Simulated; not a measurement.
# Ni6P3, PBE: a self-consistent calculation at fixed positions

Program: an electronic-structure code (development build), plane waves with its own PAW datasets. The cell is a known structure type with other elements put in, at an estimated volume. It was generated, and needn't be a real material.

## Input

Lengths are in Å, energies in eV and positions fractional. Keys for the starting density, mixing and convergence are left out.

```yaml
crystal:
  lattice:
    - [2.932638, 5.079474, 0.0]
    - [-2.932638, 5.079474, 0.0]
    - [0.0, 0.0, 3.456789]
  atoms:
    - { symbol: Ni, position: [0.25683, 0.74317, 0.0] }
    - { symbol: Ni, position: [0.74317, 0.0, 0.0] }
    - { symbol: Ni, position: [0.0, 0.25683, 0.0] }
    - { symbol: Ni, position: [0.59461, 0.40539, 0.5] }
    - { symbol: Ni, position: [0.40539, 0.0, 0.5] }
    - { symbol: Ni, position: [0.0, 0.59461, 0.5] }
    - { symbol: P, position: [0.33333, 0.33334, 0.0] }
    - { symbol: P, position: [0.66667, 0.66666, 0.0] }
    - { symbol: P, position: [0.0, 0.0, 0.5] }
kpoints:
  mp_grid: { grid: [4, 4, 5], shift: [0.0, 0.0, 0.0] }
magnetization:
  spin_polarized: false
scf:
  occupations: { method: fermi_dirac }
  lower_state_search: "off"
hamiltonian:
  pseudopotentials: { kind: paw }
  xc: pbe
basis:
  ecutwfc: 420
```

## Result

- Free energy: -37309.8053 eV per cell, -4145.5339 eV per atom (its zero depends on the PAW datasets)
- Energy extrapolated to zero smearing: -37309.7204 eV per cell
- Valence electrons: 123
- k-points at the start of the run: 12
- Spin: not polarised

Electrons near each atom are the smooth valence density's integral over a sphere (radii in Å: Ni 1.38, P 1.39). The spheres may overlap, only waves up to 11 Å⁻¹ are summed, and the values aren't ionic charges.

| Atom | Electrons |
|---|---|
| Ni 1 | 18.31 |
| Ni 2 | 18.31 |
| Ni 3 | 18.31 |
| Ni 4 | 17.82 |
| Ni 5 | 17.82 |
| Ni 6 | 17.82 |
| P 7 | 5.11 |
| P 8 | 5.11 |
| P 9 | 5.23 |

Long-wave Fourier components of the smooth valence density, as its integral over the cell times exp(-iG·r), in electrons:

| h k l | d, Å | Re | Im |
|---|---|---|---|
| 0 1 0 | 5.080 | 4.14 | 0.00 |
| 1 0 0 | 5.080 | 4.14 | 0.00 |
| 1 1 0 | 5.080 | 4.14 | 0.00 |
| 0 0 1 | 3.457 | 2.28 | 0.00 |
| 1 -1 0 | 2.933 | -26.9 | 0.49 |
| 1 2 0 | 2.933 | -26.9 | 0.49 |
| 2 1 0 | 2.933 | -26.9 | -0.49 |
| 0 1 1 | 2.858 | 17.7 | 0.00 |
| 0 1 -1 | 2.858 | 17.7 | 0.00 |
| 1 0 1 | 2.858 | 17.7 | 0.00 |
| 1 0 -1 | 2.858 | 17.7 | 0.00 |
| 1 1 1 | 2.858 | 17.7 | 0.00 |
| 1 1 -1 | 2.858 | 17.7 | 0.00 |
| 0 2 0 | 2.540 | 9.33 | 0.00 |

This state isn't known to be the ground state.
